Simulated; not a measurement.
# ThPb3, PBE: a self-consistent calculation at fixed positions

Program: an electronic-structure code (development build), plane waves with its own PAW datasets. The cell is a known structure type with other elements put in, then strained and with its atoms displaced. It was generated, and needn't be a real material.

## Input

Lengths are in Å, energies in eV and positions fractional. Keys for the starting density, mixing and convergence are left out.

```yaml
crystal:
  lattice:
    - [4.798951, -0.025916, -0.051263]
    - [-0.025916, 4.841018, -0.014504]
    - [-0.051263, -0.014504, 4.783668]
  atoms:
    - { symbol: Th, position: [0.998421, 0.013962, 0.956562] }
    - { symbol: Pb, position: [0.000927, 0.528541, 0.514054] }
    - { symbol: Pb, position: [0.527518, 0.992281, 0.518969] }
    - { symbol: Pb, position: [0.527604, 0.472767, 0.025469] }
kpoints:
  mp_grid: { grid: [4, 4, 4], shift: [0.5, 0.0, 0.5] }
magnetization:
  spin_polarized: false
scf:
  occupations: { method: fermi_dirac }
  lower_state_search: "off"
hamiltonian:
  pseudopotentials: { kind: paw }
  xc: pbe
basis:
  ecutwfc: 420
```

## Result

- Free energy: -48953.2077 eV per cell, -12238.3019 eV per atom (its zero depends on the PAW datasets)
- Energy extrapolated to zero smearing: -48953.1426 eV per cell
- Valence electrons: 54
- k-points at the start of the run: 32
- Spin: not polarised

Electrons near each atom are the smooth valence density's integral over a sphere (radii in Å: Th 1.40, Pb 1.40). The spheres may overlap, only waves up to 11 Å⁻¹ are summed, and the values aren't ionic charges.

| Atom | Electrons |
|---|---|
| Th 1 | 8.59 |
| Pb 2 | 12.15 |
| Pb 3 | 12.15 |
| Pb 4 | 12.13 |

Long-wave Fourier components of the smooth valence density, as its integral over the cell times exp(-iG·r), in electrons:

| h k l | d, Å | Re | Im |
|---|---|---|---|
| 0 1 0 | 4.841 | -2.98 | -0.06 |
| 1 0 0 | 4.798 | -2.95 | 3.70 |
| 0 0 1 | 4.783 | -3.58 | 2.53 |
| 1 -1 0 | 3.426 | -3.91 | -1.96 |
| 1 0 -1 | 3.424 | -3.86 | -2.31 |
| 0 1 -1 | 3.413 | -3.49 | -6.68 |
| 0 1 1 | 3.392 | -4.11 | -0.81 |
| 1 1 0 | 3.389 | -3.53 | 2.24 |
| 1 0 1 | 3.352 | -3.85 | 2.48 |
| 1 -1 -1 | 2.800 | 23.6 | -0.76 |
| 1 1 -1 | 2.791 | 23.6 | -0.75 |
| 1 -1 1 | 2.771 | 22.2 | -3.83 |
| 1 1 1 | 2.740 | 22.7 | -3.92 |
| 0 2 0 | 2.420 | 18.7 | 0.09 |

This state isn't known to be the ground state.
